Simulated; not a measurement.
# NaH3, Hartree-Fock: a self-consistent calculation at fixed positions

Program: an electronic-structure code (development build), plane waves with its own PAW datasets. The cell is a known structure type with other elements put in, then strained and with its atoms displaced. It was generated, and needn't be a real material.

## Input

Lengths are in Å, energies in eV and positions fractional. Keys for the starting density, mixing and convergence are left out.

```yaml
crystal:
  lattice:
    - [3.456465, 0.02525, 0.003371]
    - [0.02525, 3.423884, -0.012028]
    - [0.003371, -0.012028, 3.485538]
  atoms:
    - { symbol: Na, position: [0.985797, 0.005908, 0.979479] }
    - { symbol: H, position: [0.047374, 0.47568, 0.491988] }
    - { symbol: H, position: [0.480088, 0.974688, 0.492896] }
    - { symbol: H, position: [0.499755, 0.496116, 0.018469] }
kpoints:
  mp_grid: { grid: [3, 3, 3], shift: [0, 0, 0] }
magnetization:
  spin_polarized: false
scf:
  occupations: { method: gaussian, width: 0.0958 }
hamiltonian:
  pseudopotentials: { kind: paw }
  xc: hf
basis:
  ecutwfc: 420
```

## Result

The hybrid ran on the mesh above. Its free energy and density were then corrected to a 5×5×5 mesh, by adding the change that a PBE run showed between the two meshes.

- Free energy: -1516.9346 eV per cell, -379.2337 eV per atom (its zero depends on the PAW datasets)
- Valence electrons: 12
- k-points at the start of the run: 14
- Spin: not polarised

Electrons near each atom are the smooth valence density's integral over a sphere (radii in Å: Na 1.40, H 0.66). The spheres may overlap, only waves up to 11 Å⁻¹ are summed, and the values aren't ionic charges.

| Atom | Electrons |
|---|---|
| Na 1 | 8.32 |
| H 2 | 0.46 |
| H 3 | 0.43 |
| H 4 | 0.49 |

Long-wave Fourier components of the smooth valence density, as its integral over the cell times exp(-iG·r), in electrons:

| h k l | d, Å | Re | Im |
|---|---|---|---|
| 0 0 1 | 3.486 | 6.34 | 0.74 |
| 1 0 0 | 3.456 | 6.22 | 0.30 |
| 0 1 0 | 3.424 | 6.19 | -0.29 |
| 1 0 1 | 2.457 | 5.41 | 1.58 |
| 1 0 -1 | 2.452 | 5.59 | -0.07 |
| 0 1 -1 | 2.451 | 5.52 | -1.01 |
| 1 1 0 | 2.450 | 5.68 | 0.20 |
| 0 1 1 | 2.434 | 5.60 | 0.71 |
| 1 -1 0 | 2.415 | 5.72 | 1.03 |
| 1 1 -1 | 2.008 | 6.37 | -0.35 |
| 1 1 1 | 2.001 | 6.27 | 1.01 |
| 1 -1 1 | 1.991 | 6.12 | 1.19 |
| 1 -1 -1 | 1.979 | 6.21 | -0.15 |
| 0 0 2 | 1.743 | 5.33 | 1.20 |

This state isn't known to be the ground state.
